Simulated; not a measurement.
# P2CuH2O6, PBE +U: a self-consistent calculation at fixed positions

Program: an electronic-structure code (development build), plane waves with its own PAW datasets. The cell is a known structure type with other elements put in, at an estimated volume. It was generated, and needn't be a real material.

## Input

Lengths are in Å, energies in eV and positions fractional. Keys for the starting density, mixing and convergence are left out.

```yaml
crystal:
  lattice:
    - [5.41420313, 0.0, 0.0]
    - [-2.70710156, 4.68884147, 0.0]
    - [0.0, 0.0, 5.57509016]
  atoms:
    - { symbol: P, position: [0.3333, 0.6667, 0.298] }
    - { symbol: P, position: [0.6667, 0.3333, 0.702] }
    - { symbol: Cu, position: [0.0, 0.0, 0.0] }
    - { symbol: H, position: [0.3333, 0.6667, 0.554] }
    - { symbol: H, position: [0.6667, 0.3333, 0.446] }
    - { symbol: O, position: [0.18, 0.82, 0.214] }
    - { symbol: O, position: [0.18, 0.36, 0.214] }
    - { symbol: O, position: [0.64, 0.82, 0.214] }
    - { symbol: O, position: [0.82, 0.18, 0.786] }
    - { symbol: O, position: [0.82, 0.64, 0.786] }
    - { symbol: O, position: [0.36, 0.18, 0.786] }
  symmetry: { detect: false, time_reversal: true }
kpoints:
  mp_grid: { grid: [4, 4, 3], shift: [0.0, 0.0, 0.5] }
magnetization:
  spin_polarized: true
scf:
  occupations: { method: fermi_dirac }
  lower_state_search: "off"
hamiltonian:
  pseudopotentials: { kind: paw }
  xc: pbe
  hubbard:
    projectors: all-electron-ortho-atomic
    sites: [{ species: Cu, l: d, u_eff: 6.07 }]
basis:
  ecutwfc: 420
```

## Result

- Free energy: -11567.4262 eV per cell, -1051.5842 eV per atom (its zero depends on the PAW datasets)
- Energy extrapolated to zero smearing: -11567.3803 eV per cell
- Valence electrons: 67
- k-points at the start of the run: 26
- Spin: collinear
- Total spin moment of the cell: about 3.0 μB

Electrons near each atom are the smooth valence density's integral over a sphere (radii in Å: P 1.39, Cu 1.40, H 0.66, O 0.95). The spheres may overlap, only waves up to 11 Å⁻¹ are summed, and the values aren't ionic charges. The spin moments are the program's own, from other spheres that don't overlap.

| Atom | Electrons | Spin moment, μB |
|---|---|---|
| P 1 | 9.02 | 0.00 |
| P 2 | 9.02 | 0.00 |
| Cu 3 | 18.47 | 0.85 |
| H 4 | 0.75 | 0.01 |
| H 5 | 0.75 | 0.01 |
| O 6 | 5.82 | 0.26 |
| O 7 | 5.81 | 0.26 |
| O 8 | 5.81 | 0.26 |
| O 9 | 5.82 | 0.26 |
| O 10 | 5.81 | 0.26 |
| O 11 | 5.81 | 0.26 |

Eigenvalues of the Hubbard occupation matrices (spin up; spin down):

- Cu 3 3d: 0.99 0.99 1.00 1.00 1.00; 0.20 0.98 0.99 0.99 1.00

Long-wave Fourier components of the smooth valence density, as its integral over the cell times exp(-iG·r), in electrons:

| h k l | d, Å | Re | Im |
|---|---|---|---|
| 0 0 1 | 5.575 | 20.8 | 0.00 |
| 0 1 0 | 4.689 | 15.1 | 0.00 |
| 1 0 0 | 4.689 | 15.1 | 0.00 |
| 1 -1 0 | 4.689 | 15.1 | 0.00 |
| 0 1 1 | 3.588 | 30.2 | 0.00 |
| 0 1 -1 | 3.588 | 3.98 | 0.00 |
| 1 0 1 | 3.588 | 3.98 | 0.00 |
| 1 0 -1 | 3.588 | 30.2 | 0.00 |
| 1 -1 1 | 3.588 | 30.2 | 0.00 |
| 1 -1 -1 | 3.588 | 3.97 | 0.00 |
| 0 0 2 | 2.788 | -9.80 | 0.00 |
| 1 1 0 | 2.707 | 9.65 | 0.00 |
| 1 -2 0 | 2.707 | 9.71 | 0.00 |
| 2 -1 0 | 2.707 | 9.71 | 0.00 |

This state isn't known to be the ground state.
